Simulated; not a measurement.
# CaB3N6Eu4, PBE: a self-consistent calculation at fixed positions

Program: an electronic-structure code (development build), plane waves with its own PAW datasets. The cell is a crystal's, with a point defect. It was generated, and needn't be a real material.

## Input

Lengths are in Å, energies in eV and positions fractional. Keys for the starting density, mixing and convergence are left out.

```yaml
crystal:
  lattice:
    - [-3.775386, 3.778364, 3.750849]
    - [3.782691, -3.829199, 3.808988]
    - [3.699942, 3.753755, -3.801683]
  atoms:
    - { symbol: Ca, position: [0.999338, 0.9858, 0.998943] }
    - { symbol: B, position: [0.984289, 0.320171, 0.308078] }
    - { symbol: "N", position: [0.307483, 0.988909, 0.308703] }
    - { symbol: "N", position: [0.006465, 0.695552, 0.704269] }
    - { symbol: "N", position: [0.693859, 0.005892, 0.691824] }
    - { symbol: "N", position: [0.312468, 0.307871, 0.006808] }
    - { symbol: "N", position: [0.695952, 0.706821, 0.014719] }
    - { symbol: "N", position: [0.003041, 0.490691, 0.484234] }
    - { symbol: B, position: [0.496547, 0.993492, 0.487399] }
    - { symbol: B, position: [0.491779, 0.502005, 0.002603] }
    - { symbol: Eu, position: [0.48594, 0.487566, 0.488555] }
    - { symbol: Eu, position: [0.511017, 0.021007, 0.002113] }
    - { symbol: Eu, position: [0.987021, 0.001241, 0.498333] }
    - { symbol: Eu, position: [0.992787, 0.501444, 0.983596] }
kpoints:
  mp_grid: { grid: [4, 4, 4], shift: [0.0, 0.0, 0.5] }
magnetization:
  spin_polarized: false
scf:
  occupations: { method: fermi_dirac }
  lower_state_search: "off"
hamiltonian:
  pseudopotentials: { kind: paw }
  xc: pbe
basis:
  ecutwfc: 420
```

## Result

- Free energy: -39637.2226 eV per cell, -2831.2302 eV per atom (its zero depends on the PAW datasets)
- Energy extrapolated to zero smearing: -39635.6089 eV per cell
- Valence electrons: 117
- k-points at the start of the run: 32
- Spin: not polarised

Electrons near each atom are the smooth valence density's integral over a sphere (radii in Å: Ca 1.40, B 1.15, N 1.02, Eu 1.40). The spheres may overlap, only waves up to 11 Å⁻¹ are summed, and the values aren't ionic charges.

| Atom | Electrons |
|---|---|
| Ca 1 | 8.99 |
| B 2 | 4.09 |
| N 3 | 5.05 |
| N 4 | 4.80 |
| N 5 | 4.94 |
| N 6 | 4.98 |
| N 7 | 4.91 |
| N 8 | 5.18 |
| B 9 | 3.91 |
| B 10 | 3.62 |
| Eu 11 | 14.79 |
| Eu 12 | 14.81 |
| Eu 13 | 14.79 |
| Eu 14 | 14.79 |

Long-wave Fourier components of the smooth valence density, as its integral over the cell times exp(-iG·r), in electrons:

| h k l | d, Å | Re | Im |
|---|---|---|---|
| 0 1 -1 | 5.371 | 8.14 | 0.76 |
| 1 -1 0 | 5.362 | 6.27 | -2.14 |
| 0 1 0 | 5.322 | 7.36 | -0.04 |
| 1 0 -1 | 5.313 | 6.91 | -2.73 |
| 1 0 0 | 5.300 | 8.52 | 1.44 |
| 0 0 1 | 5.255 | 7.41 | 0.87 |
| 1 1 -1 | 3.780 | -23.9 | 1.77 |
| 1 -1 1 | 3.765 | -23.6 | -5.02 |
| 1 -1 -1 | 3.741 | -20.4 | -0.40 |
| 1 -2 1 | 3.109 | -6.83 | -3.75 |
| 0 2 -1 | 3.105 | -9.06 | -1.45 |
| 1 -2 0 | 3.092 | -2.12 | -0.16 |
| 1 1 -2 | 3.080 | -7.06 | 3.11 |
| 2 -1 0 | 3.079 | -7.95 | -2.38 |

This state isn't known to be the ground state.
